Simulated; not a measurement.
# W2Hg2O8, PBE with spin-orbit coupling: a self-consistent calculation at fixed positions

Program: an electronic-structure code (development build), plane waves with its own PAW datasets. The cell matches entry 2012578 of the Crystallography Open Database, at 1.045 times its volume per atom.

## Input

Lengths are in Å, energies in eV and positions fractional. Keys for the starting density, mixing and convergence are left out.

```yaml
crystal:
  lattice:
    - [0.0, 6.095866, 0.0]
    - [5.772816, -3.047933, 0.0]
    - [2.056898, 0.0, -4.798645]
  atoms:
    - { symbol: W, position: [0.1868, 0.0, 0.75] }
    - { symbol: W, position: [0.8132, 0.0, 0.25] }
    - { symbol: Hg, position: [0.5, 0.5, 0.0] }
    - { symbol: Hg, position: [0.0, 0.5, 0.5] }
    - { symbol: O, position: [0.1884, 0.1932, 0.9709] }
    - { symbol: O, position: [0.9952, 0.8068, 0.5291] }
    - { symbol: O, position: [0.8116, 0.8068, 0.0291] }
    - { symbol: O, position: [0.0048, 0.1932, 0.4709] }
    - { symbol: O, position: [0.4811, 0.2302, 0.5277] }
    - { symbol: O, position: [0.2509, 0.7698, 0.9723] }
    - { symbol: O, position: [0.5189, 0.7698, 0.4723] }
    - { symbol: O, position: [0.7491, 0.2302, 0.0277] }
kpoints:
  mp_grid: { grid: [4, 4, 4], shift: [0.0, 0.0, 0.0] }
magnetization:
  noncollinear: true
  spin_orbit: true
scf:
  occupations: { method: fermi_dirac }
hamiltonian:
  pseudopotentials: { kind: paw_fr }
  xc: pbe
basis:
  ecutwfc: 420
```

## Result

- Free energy: -53065.2641 eV per cell, -4422.1053 eV per atom (its zero depends on the PAW datasets)
- Energy extrapolated to zero smearing: -53065.2641 eV per cell
- Valence electrons: 116
- k-points at the start of the run: 24
- Spin: spinor wavefunctions, with every site's spin moment under 0.01 μB

Electrons near each atom are the smooth valence density's integral over a sphere (radii in Å: W 1.40, Hg 1.40, O 0.95). The spheres may overlap, only waves up to 11 Å⁻¹ are summed, and the values aren't ionic charges.

| Atom | Electrons |
|---|---|
| W 1 | 13.53 |
| W 2 | 13.53 |
| Hg 3 | 18.52 |
| Hg 4 | 18.52 |
| O 5 | 5.73 |
| O 6 | 5.73 |
| O 7 | 5.73 |
| O 8 | 5.73 |
| O 9 | 5.72 |
| O 10 | 5.72 |
| O 11 | 5.72 |
| O 12 | 5.72 |

Long-wave Fourier components of the smooth valence density, as its integral over the cell times exp(-iG·r), in electrons:

| h k l | d, Å | Re | Im |
|---|---|---|---|
| 0 1 0 | 5.306 | -1.56 | 0.00 |
| 1 0 0 | 5.286 | 12.4 | 0.00 |
| 1 -1 0 | 5.286 | 12.4 | 0.00 |
| 1 0 1 | 3.961 | -5.66 | 0.00 |
| 1 -1 -1 | 3.961 | 5.66 | 0.00 |
| 1 0 -1 | 3.250 | -40.5 | 0.00 |
| 1 -1 1 | 3.250 | 40.5 | 0.00 |
| 1 1 1 | 3.103 | 39.1 | 0.00 |
| 1 -2 -1 | 3.103 | -39.1 | 0.00 |
| 1 1 0 | 3.059 | 8.60 | 0.00 |
| 1 -2 0 | 3.059 | 8.60 | 0.00 |
| 2 -1 0 | 3.048 | -30.2 | 0.00 |
| 0 2 0 | 2.653 | 6.59 | 0.00 |
| 2 0 0 | 2.643 | 15.6 | 0.00 |

This state isn't known to be the ground state.
